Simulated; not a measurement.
# CoI2, a composed functional: a self-consistent calculation at fixed positions

Program: an electronic-structure code (development build), plane waves with its own PAW datasets. The cell is a known structure type with other elements put in, at an estimated volume. It was generated, and needn't be a real material.

## Input

Lengths are in Å, energies in eV and positions fractional. Keys for the starting density, mixing and convergence are left out.

```yaml
crystal:
  lattice:
    - [4.094207, 0.0, 0.0]
    - [-2.047103, 3.545692, 0.0]
    - [0.0, 0.0, 6.803899]
  atoms:
    - { symbol: Co, position: [0.0, 0.0, 0.0], spin: 3.0 }
    - { symbol: I, position: [0.33333, 0.66667, 0.25] }
    - { symbol: I, position: [0.66667, 0.33333, 0.75] }
kpoints:
  mp_grid: { grid: [5, 5, 3], shift: [0, 0, 0] }
magnetization:
  spin_polarized: true
scf:
  occupations: { method: gaussian, width: 0.0979 }
hamiltonian:
  pseudopotentials: { kind: paw }
  xc:
    exchange: pbe
    correlation: pbe
    exx: { coeff: 0.39, omega: 0.301 }
basis:
  ecutwfc: 420
```

## Result

- Free energy: -20166.1392 eV per cell, -6722.0464 eV per atom (its zero depends on the PAW datasets)
- Energy extrapolated to zero smearing: -20166.1392 eV per cell
- Valence electrons: 51
- k-points at the start of the run: 12
- Spin: collinear
- Total spin moment of the cell: about 3.0 μB

Electrons near each atom are the smooth valence density's integral over a sphere (radii in Å: Co 1.39, I 1.40). The spheres may overlap, only waves up to 11 Å⁻¹ are summed, and the values aren't ionic charges. The spin moments are the program's own, from other spheres that don't overlap.

| Atom | Electrons | Spin moment, μB |
|---|---|---|
| Co 1 | 15.70 | 2.78 |
| I 2 | 15.11 | 0.08 |
| I 3 | 15.11 | 0.08 |

Long-wave Fourier components of the smooth valence density, as its integral over the cell times exp(-iG·r), in electrons:

| h k l | d, Å | Re | Im |
|---|---|---|---|
| 0 0 1 | 6.804 | 15.7 | 0.00 |
| 0 1 0 | 3.546 | 1.79 | 0.00 |
| 1 0 0 | 3.546 | 1.79 | 0.00 |
| 1 -1 0 | 3.546 | 1.80 | 0.00 |
| 0 0 2 | 3.402 | -9.27 | 0.00 |
| 0 1 1 | 3.144 | 30.8 | 0.00 |
| 0 1 -1 | 3.144 | -5.62 | 0.00 |
| 1 0 1 | 3.144 | -5.62 | 0.00 |
| 1 0 -1 | 3.144 | 30.8 | 0.00 |
| 1 -1 1 | 3.144 | 30.9 | 0.00 |
| 1 -1 -1 | 3.144 | -5.59 | 0.00 |
| 0 1 2 | 2.455 | 19.4 | 0.00 |
| 0 1 -2 | 2.455 | 19.3 | 0.00 |
| 1 0 2 | 2.455 | 19.3 | 0.00 |

This state isn't known to be the ground state.
